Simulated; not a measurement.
# DyS, PBE +U: a self-consistent calculation at fixed positions

Program: an electronic-structure code (development build), plane waves with its own PAW datasets. The cell is a known structure type with other elements put in, at an estimated volume. It was generated, and needn't be a real material.

## Input

Lengths are in Å, energies in eV and positions fractional. Keys for the starting density, mixing and convergence are left out.

```yaml
crystal:
  lattice:
    - [0.0, 2.92073723, 2.92073723]
    - [2.92073723, 0.0, 2.92073723]
    - [2.92073723, 2.92073723, 0.0]
  atoms:
    - { symbol: Dy, position: [0.0, 0.0, 0.0], spin: 4.0 }
    - { symbol: S, position: [0.5, 0.5, 0.5] }
kpoints:
  mp_grid: { grid: [5, 5, 5], shift: [0.0, 0.0, 0.0] }
magnetization:
  spin_polarized: true
scf:
  occupations: { method: fermi_dirac }
hamiltonian:
  pseudopotentials: { kind: paw }
  xc: pbe
  hubbard:
    projectors: all-electron-ortho-atomic
    sites: [{ species: Dy, l: f, u_eff: 6.38 }]
basis:
  ecutwfc: 420
```

## Result

- Free energy: -11510.8548 eV per cell, -5755.4274 eV per atom (its zero depends on the PAW datasets)
- Energy extrapolated to zero smearing: -11510.8412 eV per cell
- Valence electrons: 26
- k-points at the start of the run: 63 (the crystal's symmetry wasn't imposed)
- Spin: collinear
- Total spin moment of the cell: about 4.1 μB

Electrons near each atom are the smooth valence density's integral over a sphere (radii in Å: Dy 1.40, S 1.32). The spheres may overlap, only waves up to 11 Å⁻¹ are summed, and the values aren't ionic charges. The spin moments are the program's own, from other spheres that don't overlap.

| Atom | Electrons | Spin moment, μB |
|---|---|---|
| Dy 1 | 17.92 | 4.08 |
| S 2 | 5.40 | -0.03 |

Eigenvalues of the Hubbard occupation matrices (spin up; spin down):

- Dy 1 4f: 1.00 1.00 1.00 1.00 1.00 1.00 1.00; 0.00 0.00 0.00 0.00 0.91 0.99 0.99

Long-wave Fourier components of the smooth valence density, as its integral over the cell times exp(-iG·r), in electrons:

| h k l | d, Å | Re | Im |
|---|---|---|---|
| 0 0 1 | 3.373 | 10.6 | 0.00 |
| 0 1 0 | 3.373 | 10.5 | 0.00 |
| 1 0 0 | 3.373 | 10.6 | 0.00 |
| 1 1 1 | 3.373 | 10.6 | 0.00 |
| 0 1 1 | 2.921 | 15.1 | 0.00 |
| 1 0 1 | 2.921 | 15.1 | 0.00 |
| 1 1 0 | 2.921 | 15.1 | 0.00 |
| 1 2 1 | 2.065 | 10.0 | 0.00 |
| 2 1 1 | 2.065 | 10.0 | 0.00 |
| 0 1 -1 | 2.065 | 10.1 | 0.00 |
| 1 0 -1 | 2.065 | 10.0 | 0.00 |
| 1 1 2 | 2.065 | 10.0 | 0.00 |
| 1 -1 0 | 2.065 | 10.1 | 0.00 |
| 0 1 2 | 1.761 | 7.11 | 0.00 |

This state isn't known to be the ground state. An open f shell has many self-consistent states, and a run often ends in a higher one.
